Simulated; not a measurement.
# Cl4Cs2Mn, PBE: a self-consistent calculation at fixed positions

Program: an electronic-structure code (development build), plane waves with its own PAW datasets. The cell is a known structure type with other elements put in, at an estimated volume. It was generated, and needn't be a real material.

## Input

Lengths are in Å, energies in eV and positions fractional. Keys for the starting density, mixing and convergence are left out.

```yaml
crystal:
  lattice:
    - [0.0, 4.994648, 0.0]
    - [4.994648, 0.0, 0.0]
    - [2.497324, 2.497324, -7.981547]
  atoms:
    - { symbol: Cl, position: [0.1546, 0.1546, 0.6908] }
    - { symbol: Cl, position: [0.8454, 0.8454, 0.3092] }
    - { symbol: Cs, position: [0.3551, 0.3551, 0.2898] }
    - { symbol: Cs, position: [0.6449, 0.6449, 0.7102] }
    - { symbol: Cl, position: [0.5, 0.0, 0.0] }
    - { symbol: Cl, position: [0.0, 0.5, 0.0] }
    - { symbol: Mn, position: [0.0, 0.0, 0.0] }
kpoints:
  mp_grid: { grid: [4, 4, 3], shift: [0.0, 0.0, 0.5] }
magnetization:
  spin_polarized: false
scf:
  occupations: { method: fermi_dirac }
  lower_state_search: "off"
hamiltonian:
  pseudopotentials: { kind: paw }
  xc: pbe
basis:
  ecutwfc: 420
```

## Result

- Free energy: -19567.0021 eV per cell, -2795.2860 eV per atom (its zero depends on the PAW datasets)
- Energy extrapolated to zero smearing: -19566.8405 eV per cell
- Valence electrons: 61
- k-points at the start of the run: 17
- Spin: not polarised

Electrons near each atom are the smooth valence density's integral over a sphere (radii in Å: Cl 1.28, Cs 1.40, Mn 1.40). The spheres may overlap, only waves up to 11 Å⁻¹ are summed, and the values aren't ionic charges.

| Atom | Electrons |
|---|---|
| Cl 1 | 6.23 |
| Cl 2 | 6.23 |
| Cs 3 | 6.71 |
| Cs 4 | 6.71 |
| Cl 5 | 6.24 |
| Cl 6 | 6.24 |
| Mn 7 | 14.15 |

Long-wave Fourier components of the smooth valence density, as its integral over the cell times exp(-iG·r), in electrons:

| h k l | d, Å | Re | Im |
|---|---|---|---|
| 0 0 1 | 7.981 | 18.5 | 0.00 |
| 0 1 0 | 4.767 | 11.9 | 0.00 |
| 0 1 1 | 4.767 | 11.9 | 0.00 |
| 1 0 0 | 4.767 | 11.9 | 0.00 |
| 1 0 1 | 4.767 | 11.9 | 0.00 |
| 0 0 2 | 3.991 | 6.00 | 0.00 |
| 0 1 2 | 3.642 | 10.3 | 0.00 |
| 0 1 -1 | 3.642 | 10.3 | 0.00 |
| 1 0 2 | 3.642 | 10.3 | 0.00 |
| 1 0 -1 | 3.642 | 10.3 | 0.00 |
| 1 1 1 | 3.532 | 19.3 | 0.00 |
| 1 -1 0 | 3.532 | 19.3 | 0.00 |
| 1 1 0 | 3.230 | -1.58 | 0.00 |
| 1 1 2 | 3.230 | -1.58 | 0.00 |

This state isn't known to be the ground state.
